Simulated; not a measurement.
# Zn3Ba3O6, r2SCAN: a self-consistent calculation at fixed positions

Program: an electronic-structure code (development build), plane waves with its own PAW datasets. The cell is a known structure type with other elements put in, then strained and with its atoms displaced. It was generated, and needn't be a real material.

## Input

Lengths are in Å, energies in eV and positions fractional. Keys for the starting density, mixing and convergence are left out.

```yaml
crystal:
  lattice:
    - [5.856305, -0.121363, 0.067125]
    - [-3.033256, 5.176041, -0.020263]
    - [0.077222, 0.017668, 6.792795]
  atoms:
    - { symbol: Zn, position: [0.501538, 0.003766, 0.337649] }
    - { symbol: Zn, position: [0.010692, 0.506231, 0.652192] }
    - { symbol: Zn, position: [0.489933, 0.494534, 0.002656] }
    - { symbol: Ba, position: [0.642308, 0.995482, 0.823569] }
    - { symbol: Ba, position: [0.999469, 0.645431, 0.162584] }
    - { symbol: Ba, position: [0.348818, 0.35642, 0.488365] }
    - { symbol: O, position: [0.416816, 0.199005, 0.152368] }
    - { symbol: O, position: [0.795731, 0.219495, 0.477769] }
    - { symbol: O, position: [0.78113, 0.592935, 0.822676] }
    - { symbol: O, position: [0.189404, 0.40853, 0.847665] }
    - { symbol: O, position: [0.216721, 0.811016, 0.51572] }
    - { symbol: O, position: [0.592383, 0.780347, 0.190177] }
kpoints:
  mp_grid: { grid: [4, 4, 3], shift: [0.0, 0.0, 0.0] }
magnetization:
  spin_polarized: false
scf:
  occupations: { method: cold, width: 0.0264 }
  lower_state_search: "off"
hamiltonian:
  pseudopotentials: { kind: paw }
  xc: r2scan
basis:
  ecutwfc: 500
```

## Result

- Free energy: -31290.6734 eV per cell, -2607.5561 eV per atom (its zero depends on the PAW datasets)
- Energy extrapolated to zero smearing: -31290.6734 eV per cell
- Valence electrons: 102
- k-points at the start of the run: 26
- Spin: not polarised

Electrons near each atom are the smooth valence density's integral over a sphere (radii in Å: Zn 1.40, Ba 1.40, O 0.95). The spheres may overlap, only waves up to 11 Å⁻¹ are summed, and the values aren't ionic charges.

| Atom | Electrons |
|---|---|
| Zn 1 | 12.53 |
| Zn 2 | 12.28 |
| Zn 3 | 12.36 |
| Ba 4 | 7.37 |
| Ba 5 | 7.39 |
| Ba 6 | 7.40 |
| O 7 | 5.71 |
| O 8 | 5.75 |
| O 9 | 5.69 |
| O 10 | 5.69 |
| O 11 | 5.75 |
| O 12 | 5.68 |

Long-wave Fourier components of the smooth valence density, as the integral over the cell of the density times exp(-iG·r), in electrons:

| h k l | d, Å | Re | Im |
|---|---|---|---|
| 0 0 1 | 6.791 | -1.43 | -1.24 |
| 1 -1 0 | 5.171 | -14.9 | 0.22 |
| 0 1 0 | 5.112 | -15.2 | -0.02 |
| 1 0 0 | 4.990 | -15.2 | -0.96 |
| 1 -1 1 | 4.149 | 17.0 | -0.42 |
| 0 1 1 | 4.096 | -9.42 | -13.1 |
| 1 -1 -1 | 4.080 | 30.4 | -0.01 |
| 0 1 -1 | 4.073 | -13.3 | 23.0 |
| 1 0 1 | 4.065 | -13.3 | 24.4 |
| 1 0 -1 | 3.979 | -8.79 | -14.4 |
| 0 0 2 | 3.396 | 1.21 | 0.40 |
| 1 -2 0 | 2.999 | -18.1 | 5.30 |
| 2 -1 0 | 2.926 | -17.0 | -6.04 |
| 1 1 0 | 2.893 | -17.5 | 7.96 |

This state isn't known to be the ground state.
